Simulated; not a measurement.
# Zn2P2Ca, BLYP: a self-consistent calculation at fixed positions

Program: an electronic-structure code (development build), plane waves with its own PAW datasets. The cell is strained, with displaced atoms. It was generated, and needn't be a real material.

## Input

Lengths are in Å, energies in eV and positions fractional. Keys for the starting density, mixing and convergence are left out.

```yaml
crystal:
  lattice:
    - [1.954248, 3.465629, 0.02959]
    - [-2.038835, 3.514465, 0.017689]
    - [0.020146, 0.046211, 6.78303]
  atoms:
    - { symbol: Zn, position: [0.354125, 0.31923, 0.635562] }
    - { symbol: Zn, position: [0.654158, 0.688886, 0.376784] }
    - { symbol: P, position: [0.336168, 0.329759, 0.260465] }
    - { symbol: P, position: [0.661902, 0.673923, 0.750128] }
    - { symbol: Ca, position: [0.984203, 0.009393, 0.99264] }
kpoints:
  mp_grid: { grid: [5, 5, 3], shift: [0.5, 0.0, 0.5] }
magnetization:
  spin_polarized: false
scf:
  occupations: { method: gaussian, width: 0.2849 }
  lower_state_search: "off"
hamiltonian:
  pseudopotentials: { kind: paw }
  xc: blyp
basis:
  ecutwfc: 420
```

## Result

- Free energy: -10002.5577 eV per cell, -2000.5115 eV per atom (its zero depends on the PAW datasets)
- Energy extrapolated to zero smearing: -10002.5576 eV per cell
- Valence electrons: 44
- k-points at the start of the run: 38
- Spin: not polarised

Electrons near each atom are the smooth valence density's integral over a sphere (radii in Å: Zn 1.40, P 1.39, Ca 1.40). The spheres may overlap, only waves up to 11 Å⁻¹ are summed, and the values aren't ionic charges.

| Atom | Electrons |
|---|---|
| Zn 1 | 11.36 |
| Zn 2 | 11.35 |
| P 3 | 4.67 |
| P 4 | 4.72 |
| Ca 5 | 8.52 |

Long-wave Fourier components of the smooth valence density, as its integral over the cell times exp(-iG·r), in electrons:

| h k l | d, Å | Re | Im |
|---|---|---|---|
| 0 0 1 | 6.782 | -6.78 | 0.97 |
| 0 1 0 | 3.502 | -3.29 | -0.16 |
| 1 1 0 | 3.489 | -5.45 | 0.74 |
| 1 0 0 | 3.429 | -6.91 | 0.89 |
| 0 0 2 | 3.391 | 0.45 | 0.99 |
| 1 1 1 | 3.120 | 4.59 | 0.79 |
| 0 1 1 | 3.114 | 18.4 | -0.96 |
| 0 1 -1 | 3.110 | 2.61 | -0.61 |
| 1 1 -1 | 3.085 | 19.1 | -0.34 |
| 1 0 1 | 3.075 | 19.3 | -0.17 |
| 1 0 -1 | 3.046 | 5.86 | 0.40 |
| 1 1 2 | 2.449 | 18.7 | -1.15 |
| 0 1 2 | 2.438 | -7.55 | 1.44 |
| 0 1 -2 | 2.434 | 19.4 | 0.07 |

This state isn't known to be the ground state.
